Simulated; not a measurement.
# Al2Si2Na2, a composed functional: a self-consistent calculation at fixed positions

Program: an electronic-structure code (development build), plane waves with its own PAW datasets. The cell is strained, with displaced atoms. It was generated, and needn't be a real material.

## Input

Lengths are in Å, energies in eV and positions fractional. Keys for the starting density, mixing and convergence are left out.

```yaml
crystal:
  lattice:
    - [4.328994, 0.059787, -0.080331]
    - [0.059787, 4.275776, 0.09203]
    - [-0.143352, 0.16423, 7.584832]
  atoms:
    - { symbol: Al, position: [0.734921, 0.267451, 0.001404] }
    - { symbol: Al, position: [0.212552, 0.73319, 0.007326] }
    - { symbol: Si, position: [0.241193, 0.236205, 0.222426] }
    - { symbol: Si, position: [0.783494, 0.742415, 0.79853] }
    - { symbol: Na, position: [0.240493, 0.261373, 0.620812] }
    - { symbol: Na, position: [0.749216, 0.768958, 0.392377] }
kpoints:
  mp_grid: { grid: [3, 3, 1], shift: [0, 0, 0] }
magnetization:
  spin_polarized: false
scf:
  occupations: { method: fermi_dirac }
hamiltonian:
  pseudopotentials: { kind: paw }
  xc: { preset: r2scan0, exx: 0.384 }
basis:
  ecutwfc: 500
```

## Result

The hybrid ran on the mesh above. Its free energy and density were then corrected to a 4×4×3 mesh, by adding the change that an r2SCAN run showed between the two meshes.

- Free energy: -5334.3247 eV per cell, -889.0541 eV per atom (its zero depends on the PAW datasets)
- Valence electrons: 32
- k-points at the start of the run: 5
- Spin: not polarised

Electrons near each atom are the smooth valence density's integral over a sphere (radii in Å: Al 1.40, Si 1.40, Na 1.40). The spheres may overlap, only waves up to 11 Å⁻¹ are summed, and the values aren't ionic charges.

| Atom | Electrons |
|---|---|
| Al 1 | 1.93 |
| Al 2 | 1.99 |
| Si 3 | 3.17 |
| Si 4 | 3.28 |
| Na 5 | 8.21 |
| Na 6 | 8.21 |

Long-wave Fourier components of the smooth valence density, as the integral over the cell of the density times exp(-iG·r), in electrons:

| h k l | d, Å | Re | Im |
|---|---|---|---|
| 0 0 1 | 7.575 | -6.37 | 0.29 |
| 1 0 0 | 4.325 | 1.23 | 0.01 |
| 0 1 0 | 4.271 | 0.15 | 0.00 |
| 1 0 -1 | 3.820 | -5.69 | -0.74 |
| 0 1 1 | 3.793 | 5.23 | -1.26 |
| 0 0 2 | 3.788 | 0.59 | 0.17 |
| 1 0 1 | 3.696 | 5.92 | 0.44 |
| 0 1 -1 | 3.653 | -6.47 | 0.99 |
| 1 1 0 | 3.084 | -14.8 | 1.06 |
| 1 -1 0 | 2.996 | 14.4 | 1.20 |
| 1 0 -2 | 2.905 | 13.7 | 1.52 |
| 0 1 2 | 2.898 | -13.7 | 2.34 |
| 1 1 1 | 2.861 | 10.2 | -0.91 |
| 1 1 -1 | 2.852 | 9.92 | -0.06 |

This state isn't known to be the ground state.
